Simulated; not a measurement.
# SnSrCa2S4, PBEsol: a self-consistent calculation at fixed positions

Program: an electronic-structure code (development build), plane waves with its own PAW datasets. The cell is a known structure type with other elements put in, at an estimated volume, with no exact symmetry. It was generated, and needn't be a real material.

## Input

Lengths are in Å, energies in eV and positions fractional. Keys for the starting density, mixing and convergence are left out.

```yaml
crystal:
  lattice:
    - [-3.64255403, 3.56232431, 4.43327912]
    - [3.61787568, -3.5859388, 4.43238471]
    - [3.54406923, 3.487454, -4.45313851]
  atoms:
    - { symbol: Sn, position: [0.037827, 0.04008, 0.031431] }
    - { symbol: Sr, position: [0.488876, 0.488818, 0.963101] }
    - { symbol: Ca, position: [0.25851, 0.713474, 0.50744] }
    - { symbol: Ca, position: [0.779796, 0.281756, 0.513907] }
    - { symbol: S, position: [0.052736, 0.988729, 0.403055] }
    - { symbol: S, position: [0.887189, 0.295784, 0.930912] }
    - { symbol: S, position: [0.647277, 0.677226, 0.592059] }
    - { symbol: S, position: [0.389466, 0.982956, 0.016123] }
kpoints:
  mp_grid: { grid: [3, 3, 4], shift: [0.0, 0.0, 0.5] }
magnetization:
  spin_polarized: false
scf:
  occupations: { method: fermi_dirac }
  lower_state_search: "off"
hamiltonian:
  pseudopotentials: { kind: paw }
  xc: pbesol
basis:
  ecutwfc: 420
```

## Result

- Free energy: -16578.2674 eV per cell, -2072.2834 eV per atom (its zero depends on the PAW datasets)
- Energy extrapolated to zero smearing: -16578.2051 eV per cell
- Valence electrons: 68
- k-points at the start of the run: 18
- Spin: not polarised

Electrons near each atom are the smooth valence density's integral over a sphere (radii in Å: Sn 1.40, Sr 1.40, Ca 1.40, S 1.32). The spheres may overlap, only waves up to 11 Å⁻¹ are summed, and the values aren't ionic charges.

| Atom | Electrons |
|---|---|
| Sn 1 | 12.38 |
| Sr 2 | 7.92 |
| Ca 3 | 8.59 |
| Ca 4 | 8.54 |
| S 5 | 5.29 |
| S 6 | 5.46 |
| S 7 | 5.33 |
| S 8 | 5.36 |

Long-wave Fourier components of the smooth valence density, as its integral over the cell times exp(-iG·r), in electrons:

| h k l | d, Å | Re | Im |
|---|---|---|---|
| 1 0 -1 | 5.586 | 6.45 | 0.96 |
| 0 1 0 | 5.554 | 6.60 | -2.86 |
| 0 1 -1 | 5.532 | 8.76 | -1.80 |
| 1 0 0 | 5.502 | 6.42 | -1.00 |
| 1 -1 0 | 5.094 | 4.25 | 1.16 |
| 0 0 1 | 4.954 | 3.49 | 1.81 |
| 1 1 -1 | 4.433 | -3.58 | -3.24 |
| 1 -1 -1 | 3.580 | 18.0 | 1.14 |
| 1 -1 1 | 3.524 | 13.6 | -3.52 |
| 2 0 -1 | 3.344 | 25.9 | 6.87 |
| 0 2 -1 | 3.344 | 23.5 | 6.29 |
| 1 1 -2 | 3.317 | 24.7 | -13.1 |
| 1 1 0 | 3.291 | 25.0 | -13.4 |
| 2 -1 -1 | 3.036 | 2.39 | 6.48 |

This state isn't known to be the ground state.
